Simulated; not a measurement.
# Bi4IO8LuTbSe, r2SCAN: a self-consistent calculation at fixed positions

Program: an electronic-structure code (development build), plane waves with its own PAW datasets. The cell is a stack of two films. It was generated, and needn't be a real material.

## Input

Lengths are in Å, energies in eV and positions fractional. Keys for the starting density, mixing and convergence are left out.

```yaml
crystal:
  lattice:
    - [9.1213, -0.025291, -0.007559]
    - [0.010481, -3.792156, -0.022262]
    - [-0.006724, 0.047782, 8.157911]
  atoms:
    - { symbol: Bi, position: [0.137557, 0.453827, 0.354462] }
    - { symbol: Bi, position: [0.652388, 0.444439, 0.367785] }
    - { symbol: I, position: [0.883041, 0.917032, 0.130919] }
    - { symbol: O, position: [0.246939, 0.951692, 0.358467] }
    - { symbol: O, position: [0.241296, 0.443227, 0.117195] }
    - { symbol: O, position: [0.525304, 0.936719, 0.371564] }
    - { symbol: O, position: [0.530875, 0.429915, 0.121181] }
    - { symbol: Lu, position: [0.391135, 0.907033, 0.122193] }
    - { symbol: Tb, position: [0.724762, 0.24403, 0.872464] }
    - { symbol: O, position: [0.564511, 0.280765, 0.646159] }
    - { symbol: O, position: [0.572976, 0.789677, 0.869796] }
    - { symbol: O, position: [0.892356, 0.249749, 0.648458] }
    - { symbol: O, position: [0.880343, 0.753062, 0.876826] }
    - { symbol: Se, position: [0.235184, 0.285412, 0.882659] }
    - { symbol: Bi, position: [0.455256, 0.741761, 0.648526] }
    - { symbol: Bi, position: [0.989892, 0.762385, 0.651858] }
kpoints:
  mp_grid: { grid: [2, 5, 3], shift: [0.5, 0.0, 0.5] }
magnetization:
  spin_polarized: false
scf:
  occupations: { method: fermi_dirac }
  lower_state_search: standard
hamiltonian:
  pseudopotentials: { kind: paw }
  xc: r2scan
basis:
  ecutwfc: 500
```

## Result

- Free energy: -91895.8854 eV per cell, -5743.4928 eV per atom (its zero depends on the PAW datasets)
- Energy extrapolated to zero smearing: -91895.8245 eV per cell
- Valence electrons: 185
- k-points at the start of the run: 15
- Spin: not polarised

Electrons near each atom are the smooth valence density's integral over a sphere (radii in Å: Bi 1.40, I 1.40, O 0.95, Lu 1.40, Tb 1.40, Se 1.40). The spheres may overlap, only waves up to 11 Å⁻¹ are summed, and the values aren't ionic charges.

| Atom | Electrons |
|---|---|
| Bi 1 | 12.87 |
| Bi 2 | 12.71 |
| I 3 | 15.21 |
| O 4 | 5.72 |
| O 5 | 5.73 |
| O 6 | 5.70 |
| O 7 | 5.67 |
| Lu 8 | 22.92 |
| Tb 9 | 16.88 |
| O 10 | 5.78 |
| O 11 | 5.73 |
| O 12 | 5.76 |
| O 13 | 5.77 |
| Se 14 | 15.05 |
| Bi 15 | 12.94 |
| Bi 16 | 12.98 |

Long-wave Fourier components of the smooth valence density, as its integral over the cell times exp(-iG·r), in electrons:

| h k l | d, Å | Re | Im |
|---|---|---|---|
| 1 0 0 | 9.121 | -19.3 | -1.24 |
| 0 0 1 | 8.158 | 19.8 | -2.88 |
| 1 0 -1 | 6.085 | 12.1 | -10.3 |
| 1 0 1 | 6.076 | -24.2 | 6.92 |
| 2 0 0 | 4.561 | 0.99 | 10.5 |
| 0 0 2 | 4.079 | -13.0 | -4.54 |
| 2 0 -1 | 3.983 | -25.4 | 21.5 |
| 2 0 1 | 3.978 | -20.5 | 29.2 |
| 0 1 0 | 3.792 | 6.93 | 3.68 |
| 1 0 -2 | 3.726 | 6.44 | -6.99 |
| 1 0 2 | 3.721 | -10.7 | 3.22 |
| 1 1 0 | 3.508 | 0.87 | -2.85 |
| 1 -1 0 | 3.495 | -11.1 | 1.95 |
| 0 1 -1 | 3.454 | 5.54 | 1.22 |

This state isn't known to be the ground state.
